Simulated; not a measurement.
# Pd4Lu4Pb2, r2SCAN with spin-orbit coupling: a self-consistent calculation at fixed positions

Program: an electronic-structure code (development build), plane waves with its own PAW datasets. The cell is strained, with displaced atoms. It was generated, and needn't be a real material.

## Input

Lengths are in Å, energies in eV and positions fractional. Keys for the starting density, mixing and convergence are left out.

```yaml
crystal:
  lattice:
    - [8.10302, 0.002462, -0.097066]
    - [0.002462, 7.656505, 0.121289]
    - [-0.044917, 0.056126, 3.665555]
  atoms:
    - { symbol: Pd, position: [0.333694, 0.885427, 0.971741] }
    - { symbol: Pd, position: [0.131711, 0.402883, 0.007176] }
    - { symbol: Pd, position: [0.616744, 0.138598, 0.948164] }
    - { symbol: Pd, position: [0.901264, 0.696454, 0.072472] }
    - { symbol: Lu, position: [0.13882, 0.621946, 0.500697] }
    - { symbol: Lu, position: [0.344362, 0.190502, 0.520451] }
    - { symbol: Lu, position: [0.795958, 0.378219, 0.502951] }
    - { symbol: Lu, position: [0.630815, 0.827404, 0.405756] }
    - { symbol: Pb, position: [0.011994, 0.000371, 0.994406] }
    - { symbol: Pb, position: [0.487779, 0.476077, 0.967413] }
kpoints:
  mp_grid: { grid: [3, 3, 5], shift: [0.0, 0.5, 0.5] }
magnetization:
  noncollinear: true
  spin_orbit: true
scf:
  occupations: { method: gaussian, width: 0.0267 }
hamiltonian:
  pseudopotentials: { kind: paw_fr }
  xc: r2scan
basis:
  ecutwfc: 500
```

## Result

- Free energy: -110570.3340 eV per cell, -11057.0334 eV per atom (its zero depends on the PAW datasets)
- Energy extrapolated to zero smearing: -110570.3335 eV per cell
- Valence electrons: 200
- k-points at the start of the run: 23
- Spin: spinor wavefunctions, with every site's spin moment under 0.01 μB

Electrons near each atom are the smooth valence density's integral over a sphere (radii in Å: Pd 1.40, Lu 1.40, Pb 1.40). The spheres may overlap, only waves up to 11 Å⁻¹ are summed, and the values aren't ionic charges.

| Atom | Electrons |
|---|---|
| Pd 1 | 17.32 |
| Pd 2 | 17.54 |
| Pd 3 | 17.39 |
| Pd 4 | 17.57 |
| Lu 5 | 23.18 |
| Lu 6 | 22.88 |
| Lu 7 | 22.75 |
| Lu 8 | 22.77 |
| Pb 9 | 12.16 |
| Pb 10 | 12.25 |

Long-wave Fourier components of the smooth valence density, as its integral over the cell times exp(-iG·r), in electrons:

| h k l | d, Å | Re | Im |
|---|---|---|---|
| 1 0 0 | 8.101 | -3.14 | -5.63 |
| 0 1 0 | 7.654 | -9.86 | 1.48 |
| 1 1 0 | 5.567 | -33.2 | 16.0 |
| 1 -1 0 | 5.560 | -26.7 | -14.2 |
| 2 0 0 | 4.051 | -11.7 | -12.5 |
| 0 2 0 | 3.827 | -11.7 | 9.85 |
| 0 0 1 | 3.663 | -3.40 | -5.42 |
| 2 1 0 | 3.582 | 22.0 | 19.8 |
| 2 -1 0 | 3.578 | -9.90 | -4.20 |
| 1 2 0 | 3.462 | -8.69 | -17.6 |
| 1 -2 0 | 3.459 | 31.3 | -1.64 |
| 1 0 -1 | 3.369 | -5.15 | -1.49 |
| 0 1 1 | 3.345 | 34.0 | 5.76 |
| 1 0 1 | 3.308 | 17.4 | -10.9 |

This state isn't known to be the ground state.
